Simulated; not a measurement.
# O8C8H4Li4, a composed functional: a self-consistent calculation at fixed positions

Program: an electronic-structure code (development build), plane waves with its own PAW datasets. The cell is a slab in vacuum. It was generated, and needn't be a real material.

## Input

Lengths are in Å, energies in eV and positions fractional. Keys for the starting density, mixing and convergence are left out.

```yaml
crystal:
  lattice:
    - [3.318402, 0.0, 0.0]
    - [0.552599, 7.860676, 0.0]
    - [0.0, 0.0, 16.635974]
  atoms:
    - { symbol: O, position: [0.937602, 0.319315, 0.033538] }
    - { symbol: O, position: [0.152789, 0.566742, 0.301635] }
    - { symbol: O, position: [0.12371, 0.75069, 0.029294] }
    - { symbol: O, position: [0.345064, 0.99416, 0.281256] }
    - { symbol: O, position: [0.678958, 0.459961, 0.135137] }
    - { symbol: O, position: [0.958472, 0.735784, 0.398428] }
    - { symbol: O, position: [0.552511, 0.829414, 0.186206] }
    - { symbol: O, position: [0.836816, 0.064158, 0.443714] }
    - { symbol: C, position: [0.895633, 0.361033, 0.120488] }
    - { symbol: C, position: [0.15916, 0.598417, 0.372134] }
    - { symbol: C, position: [0.392332, 0.94834, 0.211821] }
    - { symbol: C, position: [0.655054, 0.210082, 0.477082] }
    - { symbol: C, position: [0.07806, 0.225123, 0.175473] }
    - { symbol: C, position: [0.297274, 0.480383, 0.431103] }
    - { symbol: C, position: [0.215146, 0.100633, 0.14997] }
    - { symbol: C, position: [0.466813, 0.317688, 0.418382] }
    - { symbol: H, position: [0.055217, 0.267206, 0.231563] }
    - { symbol: H, position: [0.342093, 0.517036, 0.496661] }
    - { symbol: H, position: [0.195631, 0.025168, 0.087202] }
    - { symbol: H, position: [0.488482, 0.275719, 0.350636] }
    - { symbol: Li, position: [0.667652, 0.605869, 0.240658] }
    - { symbol: Li, position: [0.960282, 0.851815, 0.506397] }
    - { symbol: Li, position: [0.583565, 0.703146, 0.083095] }
    - { symbol: Li, position: [0.864832, 0.949932, 0.343038] }
kpoints:
  mp_grid: { grid: [5, 3, 1], shift: [0.0, 0.0, 0.0] }
magnetization:
  spin_polarized: false
scf:
  occupations: { method: fermi_dirac, width: 0.0441 }
  lower_state_search: "off"
hamiltonian:
  pseudopotentials: { kind: paw }
  xc: { exchange: r2scan, correlation: pbesol }
basis:
  ecutwfc: 500
```

## Result

- Free energy: -7453.3941 eV per cell, -310.5581 eV per atom (its zero depends on the PAW datasets)
- Energy extrapolated to zero smearing: -7453.3362 eV per cell
- Valence electrons: 96
- k-points at the start of the run: 8
- Spin: not polarised

Electrons near each atom are the smooth valence density's integral over a sphere (radii in Å: O 0.95, C 1.06, H 0.66, Li 1.40). The spheres may overlap, only waves up to 11 Å⁻¹ are summed, and the values aren't ionic charges.

| Atom | Electrons |
|---|---|
| O 1 | 5.54 |
| O 2 | 6.14 |
| O 3 | 5.35 |
| O 4 | 6.12 |
| O 5 | 6.38 |
| O 6 | 5.97 |
| O 7 | 6.26 |
| O 8 | 5.83 |
| C 9 | 6.04 |
| C 10 | 5.87 |
| C 11 | 6.31 |
| C 12 | 4.32 |
| C 13 | 5.27 |
| C 14 | 4.66 |
| C 15 | 4.86 |
| C 16 | 4.60 |
| H 17 | 1.01 |
| H 18 | 0.82 |
| H 19 | 0.72 |
| H 20 | 0.78 |
| Li 21 | 3.32 |
| Li 22 | 2.72 |
| Li 23 | 3.63 |
| Li 24 | 3.65 |

Long-wave Fourier components of the smooth valence density, as its integral over the cell times exp(-iG·r), in electrons:

| h k l | d, Å | Re | Im |
|---|---|---|---|
| 0 0 1 | 16.636 | -3.35 | -58.4 |
| 0 0 2 | 8.318 | 4.08 | -0.61 |
| 0 1 0 | 7.861 | -1.43 | 2.51 |
| 0 1 1 | 7.107 | -0.13 | -1.08 |
| 0 1 -1 | 7.107 | -8.09 | -0.28 |
| 0 1 2 | 5.713 | -11.2 | -6.13 |
| 0 1 -2 | 5.713 | 1.06 | -5.69 |
| 0 0 3 | 5.545 | -6.73 | -20.9 |
| 0 1 3 | 4.531 | -11.7 | 19.3 |
| 0 1 -3 | 4.531 | -1.93 | 1.02 |
| 0 0 4 | 4.159 | -0.85 | 8.29 |
| 0 2 0 | 3.930 | -0.90 | 2.15 |
| 0 2 1 | 3.825 | -9.27 | 2.97 |
| 0 2 -1 | 3.825 | -8.87 | 15.4 |

This state isn't known to be the ground state.
